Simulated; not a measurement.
# Co2O4H2, PBE with spin-orbit coupling: a self-consistent calculation at fixed positions

Program: an electronic-structure code (development build), plane waves with its own PAW datasets. The cell is a known structure type with other elements put in, at an estimated volume. It was generated, and needn't be a real material.

## Input

Lengths are in Å, energies in eV and positions fractional. Keys for the starting density, mixing and convergence are left out.

```yaml
crystal:
  lattice:
    - [4.61663415, 0.0, 0.0]
    - [0.0, 4.13826478, 0.0]
    - [0.0, 0.0, 2.77443579]
  atoms:
    - { symbol: Co, position: [0.0, 0.2749, 0.0], spin: 3, spin_axis: [0.0, 0.0, 1.0] }
    - { symbol: Co, position: [0.5, 0.7251, 0.5], spin: 3, spin_axis: [0.0, 0.0, 1.0] }
    - { symbol: O, position: [0.344, 0.4987, 0.0] }
    - { symbol: O, position: [0.844, 0.5013, 0.5] }
    - { symbol: O, position: [0.647, 0.9992, 0.0] }
    - { symbol: O, position: [0.147, 0.0008, 0.5] }
    - { symbol: H, position: [0.5166, 0.1998, 0.0] }
    - { symbol: H, position: [0.0166, 0.8002, 0.5] }
kpoints:
  mp_grid: { grid: [4, 4, 6], shift: [0.5, 0.5, 0.5] }
magnetization:
  noncollinear: true
  spin_orbit: true
scf:
  occupations: { method: fermi_dirac }
hamiltonian:
  pseudopotentials: { kind: paw_fr }
  xc: pbe
basis:
  ecutwfc: 420
```

## Result

- Free energy: -12552.1743 eV per cell, -1569.0218 eV per atom (its zero depends on the PAW datasets)
- Energy extrapolated to zero smearing: -12552.1577 eV per cell
- Valence electrons: 60
- k-points at the start of the run: 24
- Spin: spinor wavefunctions, with every site's spin moment under 0.01 μB

Electrons near each atom are the smooth valence density's integral over a sphere (radii in Å: Co 1.39, O 0.95, H 0.66). The spheres may overlap, only waves up to 11 Å⁻¹ are summed, and the values aren't ionic charges.

| Atom | Electrons |
|---|---|
| Co 1 | 18.30 |
| Co 2 | 18.30 |
| O 3 | 5.82 |
| O 4 | 5.82 |
| O 5 | 5.89 |
| O 6 | 5.89 |
| H 7 | 0.98 |
| H 8 | 0.98 |

Long-wave Fourier components of the smooth valence density, as the integral over the cell of the density times exp(-iG·r), in electrons:

| h k l | d, Å | Re | Im |
|---|---|---|---|
| 0 1 0 | 4.138 | -4.00 | 0.00 |
| 1 1 0 | 3.082 | 0.03 | -23.9 |
| 1 -1 0 | 3.082 | -0.03 | 23.9 |
| 1 0 1 | 2.378 | 12.4 | -0.18 |
| 1 0 -1 | 2.378 | 12.4 | -0.18 |
| 2 0 0 | 2.308 | 17.5 | -0.44 |
| 0 1 1 | 2.304 | 0.00 | -21.9 |
| 0 1 -1 | 2.304 | 0.00 | -21.9 |
| 0 2 0 | 2.069 | -6.59 | 0.00 |
| 1 1 1 | 2.062 | -3.58 | 10.3 |
| 1 1 -1 | 2.062 | -3.58 | 10.3 |
| 1 -1 1 | 2.062 | -3.58 | 10.3 |
| 1 -1 -1 | 2.062 | -3.58 | 10.3 |
| 2 1 0 | 2.016 | -2.17 | -11.6 |

This state isn't known to be the ground state.
